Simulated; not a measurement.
# Ge2Se2Br2, PBE: a self-consistent calculation at fixed positions

Program: an electronic-structure code (development build), plane waves with its own PAW datasets. The cell is a known structure type with other elements put in, at an estimated volume. It was generated, and needn't be a real material.

## Input

Lengths are in Å, energies in eV and positions fractional. Keys for the starting density, mixing and convergence are left out.

```yaml
crystal:
  lattice:
    - [3.988375, 0.0, 0.0]
    - [0.0, 3.988375, 0.0]
    - [0.0, 0.0, 8.691502]
  atoms:
    - { symbol: Ge, position: [0.0, 0.5, 0.632] }
    - { symbol: Ge, position: [0.5, 0.0, 0.368] }
    - { symbol: Se, position: [0.0, 0.0, 0.0] }
    - { symbol: Se, position: [0.5, 0.5, 0.0] }
    - { symbol: Br, position: [0.0, 0.5, 0.2888] }
    - { symbol: Br, position: [0.5, 0.0, 0.7112] }
kpoints:
  mp_grid: { grid: [5, 5, 2], shift: [0.5, 0.5, 0.0] }
magnetization:
  spin_polarized: false
scf:
  occupations: { method: fermi_dirac }
  lower_state_search: "off"
hamiltonian:
  pseudopotentials: { kind: paw }
  xc: pbe
total_charge: 1
basis:
  ecutwfc: 420
```

## Result

- Free energy: -25100.8295 eV per cell, -4183.4716 eV per atom (its zero depends on the PAW datasets)
- Energy extrapolated to zero smearing: -25100.7715 eV per cell
- Valence electrons: 73
- k-points at the start of the run: 12
- Spin: not polarised

Electrons near each atom are the smooth valence density's integral over a sphere (radii in Å: Ge 1.40, Se 1.40, Br 1.40). The spheres may overlap, only waves up to 11 Å⁻¹ are summed, and the values aren't ionic charges.

| Atom | Electrons |
|---|---|
| Ge 1 | 12.27 |
| Ge 2 | 12.27 |
| Se 3 | 14.66 |
| Se 4 | 14.66 |
| Br 5 | 5.90 |
| Br 6 | 5.90 |

Long-wave Fourier components of the smooth valence density, as its integral over the cell times exp(-iG·r), in electrons:

| h k l | d, Å | Re | Im |
|---|---|---|---|
| 0 0 1 | 8.691 | 9.57 | 0.00 |
| 0 0 2 | 4.346 | 16.1 | 0.00 |
| 0 1 1 | 3.625 | 0.00 | -8.18 |
| 0 1 -1 | 3.625 | 0.00 | 8.18 |
| 1 0 1 | 3.625 | 0.00 | 8.18 |
| 1 0 -1 | 3.625 | 0.00 | -8.18 |
| 0 1 2 | 2.938 | 0.00 | 16.1 |
| 0 1 -2 | 2.938 | 0.00 | -16.1 |
| 1 0 2 | 2.938 | 0.00 | -16.1 |
| 1 0 -2 | 2.938 | 0.00 | 16.1 |
| 0 0 3 | 2.897 | 39.3 | 0.00 |
| 1 1 0 | 2.820 | -2.51 | 0.00 |
| 1 -1 0 | 2.820 | -2.51 | 0.00 |
| 1 1 1 | 2.683 | 33.3 | 0.00 |

This state isn't known to be the ground state.
